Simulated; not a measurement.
# Nb2O6Li2, r2SCAN: a self-consistent calculation at fixed positions

Program: an electronic-structure code (development build), plane waves with its own PAW datasets. The cell matches entry 2300665 of the Crystallography Open Database, at 1.038 times its volume per atom.

## Input

Lengths are in Å, energies in eV and positions fractional. Keys for the starting density, mixing and convergence are left out.

```yaml
crystal:
  lattice:
    - [2.60743336, 1.50540106, 4.68252608]
    - [-2.60743336, 1.50540106, 4.68252608]
    - [0.0, -3.01080211, 4.68252608]
  atoms:
    - { symbol: Nb, position: [6.0e-05, 6.0e-05, 6.0e-05] }
    - { symbol: Nb, position: [0.50006, 0.50006, 0.50006] }
    - { symbol: O, position: [0.11165, 0.35879, 0.72087] }
    - { symbol: O, position: [0.72087, 0.11165, 0.35879] }
    - { symbol: O, position: [0.35879, 0.72087, 0.11165] }
    - { symbol: O, position: [0.22087, 0.85879, 0.61165] }
    - { symbol: O, position: [0.85879, 0.61165, 0.22087] }
    - { symbol: O, position: [0.61165, 0.22087, 0.85879] }
    - { symbol: Li, position: [0.2803, 0.2803, 0.2803] }
    - { symbol: Li, position: [0.7803, 0.7803, 0.7803] }
kpoints:
  mp_grid: { grid: [4, 4, 4], shift: [0.5, 0.5, 0.5] }
magnetization:
  spin_polarized: false
scf:
  occupations: { method: methfessel_paxton, width: 0.0136 }
  lower_state_search: "off"
hamiltonian:
  pseudopotentials: { kind: paw }
  xc: r2scan
basis:
  ecutwfc: 500
```

## Result

- Free energy: -12961.3005 eV per cell, -1296.1300 eV per atom (its zero depends on the PAW datasets)
- Energy extrapolated to zero smearing: -12961.3005 eV per cell
- Valence electrons: 68
- k-points at the start of the run: 10
- Spin: not polarised

Electrons near each atom are the smooth valence density's integral over a sphere (radii in Å: Nb 1.40, O 0.95, Li 1.40). The spheres may overlap, only waves up to 11 Å⁻¹ are summed, and the values aren't ionic charges.

| Atom | Electrons |
|---|---|
| Nb 1 | 11.90 |
| Nb 2 | 11.90 |
| O 3 | 5.78 |
| O 4 | 5.78 |
| O 5 | 5.78 |
| O 6 | 5.78 |
| O 7 | 5.78 |
| O 8 | 5.78 |
| Li 9 | 3.09 |
| Li 10 | 3.09 |

Long-wave Fourier components of the smooth valence density, as its integral over the cell times exp(-iG·r), in electrons:

| h k l | d, Å | Re | Im |
|---|---|---|---|
| 0 1 1 | 3.799 | 16.3 | 3.56 |
| 1 0 1 | 3.799 | 16.3 | 3.56 |
| 1 1 0 | 3.799 | 16.3 | 3.56 |
| 1 2 1 | 2.772 | 11.0 | -3.54 |
| 2 1 1 | 2.772 | 11.0 | -3.54 |
| 1 1 2 | 2.772 | 11.0 | -3.54 |
| 0 1 -1 | 2.607 | 3.13 | 0.00 |
| 1 0 -1 | 2.607 | 3.13 | 0.00 |
| 1 -1 0 | 2.607 | 3.13 | 0.00 |
| 2 2 2 | 2.341 | -8.01 | -12.0 |
| 0 1 2 | 2.278 | 16.0 | 6.24 |
| 0 2 1 | 2.278 | -16.0 | -6.24 |
| 1 0 2 | 2.278 | -16.0 | -6.24 |
| 1 2 0 | 2.278 | 16.0 | 6.24 |

This state isn't known to be the ground state.
